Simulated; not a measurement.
# Ge6Ru6Mg, r2SCAN: a self-consistent calculation at fixed positions

Program: an electronic-structure code (development build), plane waves with its own PAW datasets. The cell is a known structure type with other elements put in, at an estimated volume. It was generated, and needn't be a real material.

## Input

Lengths are in Å, energies in eV and positions fractional. Keys for the starting density, mixing and convergence are left out.

```yaml
crystal:
  lattice:
    - [5.252922, 0.0, 0.0]
    - [-2.626461, 4.549166, 0.0]
    - [0.0, 0.0, 8.022595]
  atoms:
    - { symbol: Ge, position: [0.3333, 0.6667, 0.0] }
    - { symbol: Ge, position: [0.6666, 0.3333, 0.0] }
    - { symbol: Ru, position: [0.0, 0.5, 0.24961] }
    - { symbol: Ru, position: [0.5, 0.0, 0.24961] }
    - { symbol: Ru, position: [0.5, 0.5, 0.24961] }
    - { symbol: Ru, position: [0.5, 0.0, 0.75039] }
    - { symbol: Ru, position: [0.0, 0.5, 0.75039] }
    - { symbol: Ru, position: [0.5, 0.5, 0.75039] }
    - { symbol: Ge, position: [0.0, 0.0, 0.33851] }
    - { symbol: Ge, position: [0.0, 0.0, 0.66149] }
    - { symbol: Mg, position: [0.0, 0.0, 0.0] }
    - { symbol: Ge, position: [0.3333, 0.6667, 0.5] }
    - { symbol: Ge, position: [0.6666, 0.3333, 0.5] }
kpoints:
  mp_grid: { grid: [4, 4, 3], shift: [0.0, 0.0, 0.0] }
magnetization:
  spin_polarized: false
scf:
  occupations: { method: cold, width: 0.0101 }
  lower_state_search: "off"
hamiltonian:
  pseudopotentials: { kind: paw }
  xc: r2scan
basis:
  ecutwfc: 500
```

## Result

- Free energy: -63088.7709 eV per cell, -4852.9824 eV per atom (its zero depends on the PAW datasets)
- Energy extrapolated to zero smearing: -63088.7713 eV per cell
- Valence electrons: 190
- k-points at the start of the run: 14
- Spin: not polarised

Electrons near each atom are the smooth valence density's integral over a sphere (radii in Å: Ge 1.40, Ru 1.40, Mg 1.40). The spheres may overlap, only waves up to 11 Å⁻¹ are summed, and the values aren't ionic charges.

| Atom | Electrons |
|---|---|
| Ge 1 | 13.47 |
| Ge 2 | 13.47 |
| Ru 3 | 15.55 |
| Ru 4 | 15.55 |
| Ru 5 | 15.55 |
| Ru 6 | 15.55 |
| Ru 7 | 15.55 |
| Ru 8 | 15.55 |
| Ge 9 | 13.08 |
| Ge 10 | 13.08 |
| Mg 11 | 8.84 |
| Ge 12 | 13.40 |
| Ge 13 | 13.40 |

Long-wave Fourier components of the smooth valence density, as its integral over the cell times exp(-iG·r), in electrons:

| h k l | d, Å | Re | Im |
|---|---|---|---|
| 0 0 1 | 8.023 | -4.34 | 0.00 |
| 0 1 0 | 4.549 | -17.2 | 0.00 |
| 1 0 0 | 4.549 | -17.2 | -0.01 |
| 1 -1 0 | 4.549 | -17.2 | -0.01 |
| 0 0 2 | 4.011 | -29.2 | 0.00 |
| 0 1 1 | 3.957 | -3.92 | 0.00 |
| 0 1 -1 | 3.957 | -3.92 | 0.00 |
| 1 0 1 | 3.957 | -3.92 | 0.00 |
| 1 0 -1 | 3.957 | -3.92 | 0.00 |
| 1 -1 1 | 3.957 | -3.92 | 0.00 |
| 1 -1 -1 | 3.957 | -3.92 | 0.00 |
| 0 1 2 | 3.009 | -1.48 | 0.00 |
| 0 1 -2 | 3.009 | -1.48 | 0.00 |
| 1 0 2 | 3.009 | -1.49 | -0.01 |

This state isn't known to be the ground state.
